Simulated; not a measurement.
# Tm2Pt6, PBE +U: a self-consistent calculation at fixed positions

Program: an electronic-structure code (development build), plane waves with its own PAW datasets. The cell matches entry 1523571 of the Crystallography Open Database, at 0.971 times its volume per atom.

## Input

Lengths are in Å, energies in eV and positions fractional. Keys for the starting density, mixing and convergence are left out.

```yaml
crystal:
  lattice:
    - [4.00015801, 4.00015801, 0.0]
    - [0.0, 4.00015801, 4.00015801]
    - [4.00015801, 0.0, 4.00015801]
  atoms:
    - { symbol: Tm, position: [0.0, 0.0, 0.0] }
    - { symbol: Tm, position: [0.5, 0.5, 0.5] }
    - { symbol: Pt, position: [0.0, 0.5, 0.0] }
    - { symbol: Pt, position: [0.5, 0.0, 0.5] }
    - { symbol: Pt, position: [0.0, 0.0, 0.5] }
    - { symbol: Pt, position: [0.5, 0.5, 0.0] }
    - { symbol: Pt, position: [0.0, 0.5, 0.5] }
    - { symbol: Pt, position: [0.5, 0.0, 0.0] }
kpoints:
  mp_grid: { grid: [4, 4, 4], shift: [0.0, 0.0, 0.0] }
magnetization:
  spin_polarized: true
scf:
  occupations: { method: fermi_dirac }
hamiltonian:
  pseudopotentials: { kind: paw }
  xc: pbe
  hubbard:
    projectors: all-electron-ortho-atomic
    sites: [{ species: Tm, l: f, u_eff: 3.82 }]
basis:
  ecutwfc: 420
```

## Result

- Free energy: -100966.6191 eV per cell, -12620.8274 eV per atom (its zero depends on the PAW datasets)
- Energy extrapolated to zero smearing: -100966.5207 eV per cell
- Valence electrons: 154
- k-points at the start of the run: 36 (the crystal's symmetry wasn't imposed)
- Spin: collinear
- Total spin moment of the cell: about 4.0 μB

Electrons near each atom are the smooth valence density's integral over a sphere (radii in Å: Tm 1.40, Pt 1.40). The spheres may overlap, only waves up to 11 Å⁻¹ are summed, and the values aren't ionic charges. The spin moments are the program's own, from other spheres that don't overlap.

| Atom | Electrons | Spin moment, μB |
|---|---|---|
| Tm 1 | 21.14 | 1.91 |
| Tm 2 | 21.14 | 1.91 |
| Pt 3 | 17.11 | 0.02 |
| Pt 4 | 17.11 | 0.02 |
| Pt 5 | 17.11 | 0.02 |
| Pt 6 | 17.11 | 0.02 |
| Pt 7 | 17.11 | 0.02 |
| Pt 8 | 17.11 | 0.03 |

Long-wave Fourier components of the smooth valence density, as its integral over the cell times exp(-iG·r), in electrons:

| h k l | d, Å | Re | Im |
|---|---|---|---|
| 0 1 1 | 4.000 | 9.33 | 0.00 |
| 1 0 1 | 4.000 | 9.33 | 0.00 |
| 1 1 0 | 4.000 | 9.33 | 0.00 |
| 0 1 -1 | 2.829 | 9.61 | 0.00 |
| 1 0 -1 | 2.829 | 9.63 | 0.00 |
| 1 1 2 | 2.829 | 9.63 | 0.00 |
| 1 2 1 | 2.829 | 9.63 | 0.00 |
| 1 -1 0 | 2.829 | 9.63 | 0.00 |
| 2 1 1 | 2.829 | 9.61 | 0.00 |
| 0 0 2 | 2.309 | 73.8 | 0.00 |
| 0 2 0 | 2.309 | 73.8 | 0.00 |
| 2 0 0 | 2.309 | 73.8 | 0.00 |
| 2 2 2 | 2.309 | 73.9 | 0.00 |
| 0 2 2 | 2.000 | 61.0 | 0.00 |

This state isn't known to be the ground state. An open f shell has many self-consistent states, and a run often ends in a higher one.
